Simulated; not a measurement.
# Mn4Co4Ho4, PBE: a self-consistent calculation at fixed positions

Program: an electronic-structure code (development build), plane waves with its own PAW datasets. The cell is a known structure type with other elements put in, then strained and with its atoms displaced. It was generated, and needn't be a real material.

## Input

Lengths are in Å, energies in eV and positions fractional. Keys for the starting density, mixing and convergence are left out.

```yaml
crystal:
  lattice:
    - [6.71795, -0.033642, 0.064837]
    - [-0.019645, 3.821653, -0.006159]
    - [0.074999, -0.0122, 7.607833]
  atoms:
    - { symbol: Mn, position: [0.121471, 0.237018, 0.067783] }
    - { symbol: Mn, position: [0.380719, 0.773241, 0.579437] }
    - { symbol: Mn, position: [0.662805, 0.216578, 0.435441] }
    - { symbol: Mn, position: [0.878172, 0.713457, 0.899521] }
    - { symbol: Co, position: [0.244228, 0.259235, 0.358226] }
    - { symbol: Co, position: [0.201713, 0.742742, 0.890283] }
    - { symbol: Co, position: [0.799399, 0.225845, 0.098357] }
    - { symbol: Co, position: [0.73076, 0.778339, 0.60703] }
    - { symbol: Ho, position: [0.054972, 0.260808, 0.677036] }
    - { symbol: Ho, position: [0.474268, 0.740764, 0.193433] }
    - { symbol: Ho, position: [0.550206, 0.200668, 0.824009] }
    - { symbol: Ho, position: [0.962196, 0.750414, 0.291247] }
kpoints:
  mp_grid: { grid: [3, 5, 3], shift: [0.0, 0.0, 0.5] }
magnetization:
  spin_polarized: false
scf:
  occupations: { method: fermi_dirac }
  lower_state_search: "off"
hamiltonian:
  pseudopotentials: { kind: paw }
  xc: pbe
basis:
  ecutwfc: 420
```

## Result

- Free energy: -81364.4482 eV per cell, -6780.3707 eV per atom (its zero depends on the PAW datasets)
- Energy extrapolated to zero smearing: -81363.0261 eV per cell
- Valence electrons: 212
- k-points at the start of the run: 23
- Spin: not polarised

Electrons near each atom are the smooth valence density's integral over a sphere (radii in Å: Mn 1.40, Co 1.39, Ho 1.40). The spheres may overlap, only waves up to 11 Å⁻¹ are summed, and the values aren't ionic charges.

| Atom | Electrons |
|---|---|
| Mn 1 | 14.89 |
| Mn 2 | 14.48 |
| Mn 3 | 14.61 |
| Mn 4 | 14.83 |
| Co 5 | 16.74 |
| Co 6 | 17.00 |
| Co 7 | 17.03 |
| Co 8 | 17.03 |
| Ho 9 | 19.19 |
| Ho 10 | 19.08 |
| Ho 11 | 19.16 |
| Ho 12 | 19.24 |

Long-wave Fourier components of the smooth valence density, as its integral over the cell times exp(-iG·r), in electrons:

| h k l | d, Å | Re | Im |
|---|---|---|---|
| 0 0 1 | 7.607 | 3.58 | -0.10 |
| 1 0 0 | 6.717 | 10.5 | 3.14 |
| 1 0 1 | 5.084 | 11.7 | -3.93 |
| 1 0 -1 | 4.987 | 16.1 | 0.04 |
| 0 1 0 | 3.821 | 8.51 | 0.54 |
| 0 0 2 | 3.803 | -11.1 | -0.76 |
| 0 1 -1 | 3.419 | -1.14 | -4.22 |
| 0 1 1 | 3.411 | -4.65 | 0.55 |
| 2 0 0 | 3.358 | -1.51 | -9.39 |
| 1 0 2 | 3.338 | 12.7 | 7.05 |
| 1 -1 0 | 3.336 | -6.58 | 11.4 |
| 1 1 0 | 3.307 | -8.84 | 0.61 |
| 1 0 -2 | 3.282 | -13.6 | 5.50 |
| 2 0 1 | 3.095 | 23.6 | 1.09 |

This state isn't known to be the ground state.
